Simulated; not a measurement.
# N4Tl2Al2, r2SCAN: a self-consistent calculation at fixed positions

Program: an electronic-structure code (development build), plane waves with its own PAW datasets. The cell is a known structure type with other elements put in, at an estimated volume. It was generated, and needn't be a real material.

## Input

Lengths are in Å, energies in eV and positions fractional. Keys for the starting density, mixing and convergence are left out.

```yaml
crystal:
  lattice:
    - [2.698882, 4.674596, 0.0]
    - [-2.698882, 4.674596, 0.0]
    - [-2.698882, 1.558195, 4.638111]
  atoms:
    - { symbol: "N", position: [0.5, 0.5, 0.0] }
    - { symbol: "N", position: [0.0, 0.5, 0.0] }
    - { symbol: "N", position: [0.5, 0.0, 0.0] }
    - { symbol: "N", position: [0.5, 0.0, 0.5] }
    - { symbol: Tl, position: [0.123, 0.754, 0.369] }
    - { symbol: Tl, position: [0.877, 0.246, 0.631] }
    - { symbol: Al, position: [0.381, 0.238, 0.143] }
    - { symbol: Al, position: [0.619, 0.762, 0.857] }
kpoints:
  mp_grid: { grid: [4, 5, 4], shift: [0.5, 0.0, 0.5] }
magnetization:
  spin_polarized: false
scf:
  occupations: { method: fermi_dirac }
  lower_state_search: "off"
hamiltonian:
  pseudopotentials: { kind: paw }
  xc: r2scan
basis:
  ecutwfc: 500
```

## Result

- Free energy: -25532.3834 eV per cell, -3191.5479 eV per atom (its zero depends on the PAW datasets)
- Energy extrapolated to zero smearing: -25532.3117 eV per cell
- Valence electrons: 52
- k-points at the start of the run: 40
- Spin: not polarised

Electrons near each atom are the smooth valence density's integral over a sphere (radii in Å: N 1.02, Tl 1.40, Al 1.40). The spheres may overlap, only waves up to 11 Å⁻¹ are summed, and the values aren't ionic charges.

| Atom | Electrons |
|---|---|
| N 1 | 4.90 |
| N 2 | 4.90 |
| N 3 | 4.90 |
| N 4 | 5.00 |
| Tl 5 | 11.18 |
| Tl 6 | 11.18 |
| Al 7 | 5.55 |
| Al 8 | 5.55 |

Long-wave Fourier components of the smooth valence density, as its integral over the cell times exp(-iG·r), in electrons:

| h k l | d, Å | Re | Im |
|---|---|---|---|
| 0 0 1 | 4.638 | -2.56 | 0.00 |
| 1 0 0 | 4.431 | 2.75 | 0.00 |
| 0 1 1 | 4.431 | 2.74 | 0.00 |
| 1 1 0 | 4.431 | 2.75 | 0.00 |
| 1 0 -1 | 3.880 | 0.64 | 0.00 |
| 1 1 1 | 3.880 | 0.63 | 0.00 |
| 0 1 0 | 3.880 | 0.64 | 0.00 |
| 1 0 1 | 2.791 | -13.6 | 0.00 |
| 0 1 2 | 2.791 | -13.6 | 0.00 |
| 1 1 -1 | 2.791 | -13.6 | 0.00 |
| 2 1 0 | 2.699 | 13.1 | 0.00 |
| 1 2 1 | 2.699 | 13.1 | 0.00 |
| 1 -1 -1 | 2.699 | 13.1 | 0.00 |
| 1 1 2 | 2.391 | -13.0 | 0.00 |

This state isn't known to be the ground state.
